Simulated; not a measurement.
# Al4Ru2, a composed functional: a self-consistent calculation at fixed positions

Program: an electronic-structure code (development build), plane waves with its own PAW datasets. The cell is a crystal's, with a point defect. It was generated, and needn't be a real material.

## Input

Lengths are in Å, energies in eV and positions fractional. Keys for the starting density, mixing and convergence are left out.

```yaml
crystal:
  lattice:
    - [-2.821361, 2.738364, 2.402774]
    - [2.839324, -2.70088, 2.380866]
    - [2.837104, 2.716623, -2.360707]
  atoms:
    - { symbol: Al, position: [0.679667, 0.184787, 0.837822] }
    - { symbol: Al, position: [0.178102, 0.341176, 0.506773] }
    - { symbol: Al, position: [0.305927, 0.829782, 0.146914] }
    - { symbol: Ru, position: [0.804909, 0.640304, 0.492411], spin: 2.0 }
    - { symbol: Al, position: [0.251984, 0.285416, 0.007305] }
    - { symbol: Ru, position: [0.75804, 0.752747, 0.012159], spin: 2.0 }
kpoints:
  mp_grid: { grid: [5, 5, 5], shift: [0, 0, 0] }
magnetization:
  spin_polarized: true
scf:
  occupations: { method: fermi_dirac, width: 0.0124 }
hamiltonian:
  pseudopotentials: { kind: paw }
  xc:
    exchange: pbe
    correlation: pbe
    exx: { coeff: 0.22, omega: 0.231 }
basis:
  ecutwfc: 420
```

## Result

- Free energy: -13909.0225 eV per cell, -2318.1704 eV per atom (its zero depends on the PAW datasets)
- Energy extrapolated to zero smearing: -13909.0219 eV per cell
- Valence electrons: 44
- k-points at the start of the run: 63
- Spin: collinear
- Total spin moment of the cell: about 0.3 μB

Electrons near each atom are the smooth valence density's integral over a sphere (radii in Å: Al 1.40, Ru 1.40). The spheres may overlap, only waves up to 11 Å⁻¹ are summed, and the values aren't ionic charges. The spin moments are the program's own, from other spheres that don't overlap.

| Atom | Electrons | Spin moment, μB |
|---|---|---|
| Al 1 | 2.80 | 0.00 |
| Al 2 | 2.84 | 0.00 |
| Al 3 | 2.91 | 0.00 |
| Ru 4 | 15.74 | 0.16 |
| Al 5 | 3.63 | 0.00 |
| Ru 6 | 16.38 | 0.10 |

Long-wave Fourier components of the smooth valence density, as its integral over the cell times exp(-iG·r), in electrons:

| h k l | d, Å | Re | Im |
|---|---|---|---|
| 0 0 1 | 3.944 | 1.48 | -1.43 |
| 1 -1 0 | 3.922 | 17.4 | -9.50 |
| 0 1 0 | 3.671 | -7.00 | 18.2 |
| 1 0 -1 | 3.645 | -3.96 | 0.73 |
| 1 0 0 | 3.624 | 4.05 | 19.9 |
| 0 1 -1 | 3.569 | 5.42 | 2.20 |
| 1 -1 -1 | 2.838 | 4.71 | 8.32 |
| 1 -1 1 | 2.727 | 3.65 | 6.15 |
| 1 1 -1 | 2.392 | -0.25 | 2.17 |
| 0 1 1 | 2.244 | 5.21 | 1.74 |
| 2 -1 -1 | 2.225 | -6.57 | 5.82 |
| 1 -2 0 | 2.223 | -6.72 | -5.74 |
| 1 0 -2 | 2.220 | 2.22 | 13.0 |
| 1 0 1 | 2.206 | -0.97 | 0.24 |

This state isn't known to be the ground state.
